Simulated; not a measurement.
# Hg4Ti2Fe2, r2SCAN: a self-consistent calculation at fixed positions

Program: an electronic-structure code (development build), plane waves with its own PAW datasets. The cell is a known structure type with other elements put in, then strained and with its atoms displaced. It was generated, and needn't be a real material.

## Input

Lengths are in Å, energies in eV and positions fractional. Keys for the starting density, mixing and convergence are left out.

```yaml
crystal:
  lattice:
    - [6.04948, 0.160727, -0.156141]
    - [-0.581614, 5.933248, 0.062795]
    - [-0.094023, 0.026562, 3.681366]
  atoms:
    - { symbol: Hg, position: [0.016024, 0.008352, 0.033376] }
    - { symbol: Ti, position: [0.253889, 0.215721, 0.498894] }
    - { symbol: Ti, position: [0.747232, 0.765754, 0.510994] }
    - { symbol: Hg, position: [0.503993, 0.989361, 0.002508] }
    - { symbol: Hg, position: [0.993888, 0.489677, 0.5005] }
    - { symbol: Hg, position: [0.497466, 0.477149, 0.067633] }
    - { symbol: Fe, position: [0.189927, 0.737697, 0.01725] }
    - { symbol: Fe, position: [0.784441, 0.260048, 0.032367] }
kpoints:
  mp_grid: { grid: [3, 3, 5], shift: [0.0, 0.5, 0.5] }
magnetization:
  spin_polarized: false
scf:
  occupations: { method: fermi_dirac }
  lower_state_search: "off"
hamiltonian:
  pseudopotentials: { kind: paw }
  xc: r2scan
basis:
  ecutwfc: 500
```

## Result

- Free energy: -69277.4637 eV per cell, -8659.6830 eV per atom (its zero depends on the PAW datasets)
- Energy extrapolated to zero smearing: -69277.2438 eV per cell
- Valence electrons: 136
- k-points at the start of the run: 23
- Spin: not polarised

Electrons near each atom are the smooth valence density's integral over a sphere (radii in Å: Hg 1.40, Ti 1.40, Fe 1.40). The spheres may overlap, only waves up to 11 Å⁻¹ are summed, and the values aren't ionic charges.

| Atom | Electrons |
|---|---|
| Hg 1 | 19.71 |
| Ti 2 | 11.14 |
| Ti 3 | 11.01 |
| Hg 4 | 19.17 |
| Hg 5 | 19.19 |
| Hg 6 | 19.06 |
| Fe 7 | 16.74 |
| Fe 8 | 16.67 |

Long-wave Fourier components of the smooth valence density, as its integral over the cell times exp(-iG·r), in electrons:

| h k l | d, Å | Re | Im |
|---|---|---|---|
| 1 0 0 | 6.031 | 7.99 | -0.25 |
| 0 1 0 | 5.946 | 1.30 | -3.22 |
| 1 -1 0 | 4.391 | -8.42 | -3.96 |
| 1 1 0 | 4.093 | 6.78 | -0.93 |
| 0 0 1 | 3.677 | 35.6 | -12.6 |
| 1 0 -1 | 3.212 | -18.6 | -3.20 |
| 0 1 1 | 3.151 | 20.3 | 2.06 |
| 0 1 -1 | 3.105 | 25.2 | -3.23 |
| 1 0 1 | 3.072 | -17.4 | 0.69 |
| 2 0 0 | 3.015 | 16.4 | -4.76 |
| 0 2 0 | 2.973 | 12.5 | 3.55 |
| 1 -1 -1 | 2.889 | -11.8 | 1.57 |
| 2 -1 0 | 2.769 | -13.5 | -3.49 |
| 1 1 -1 | 2.766 | 54.8 | 13.8 |

This state isn't known to be the ground state.
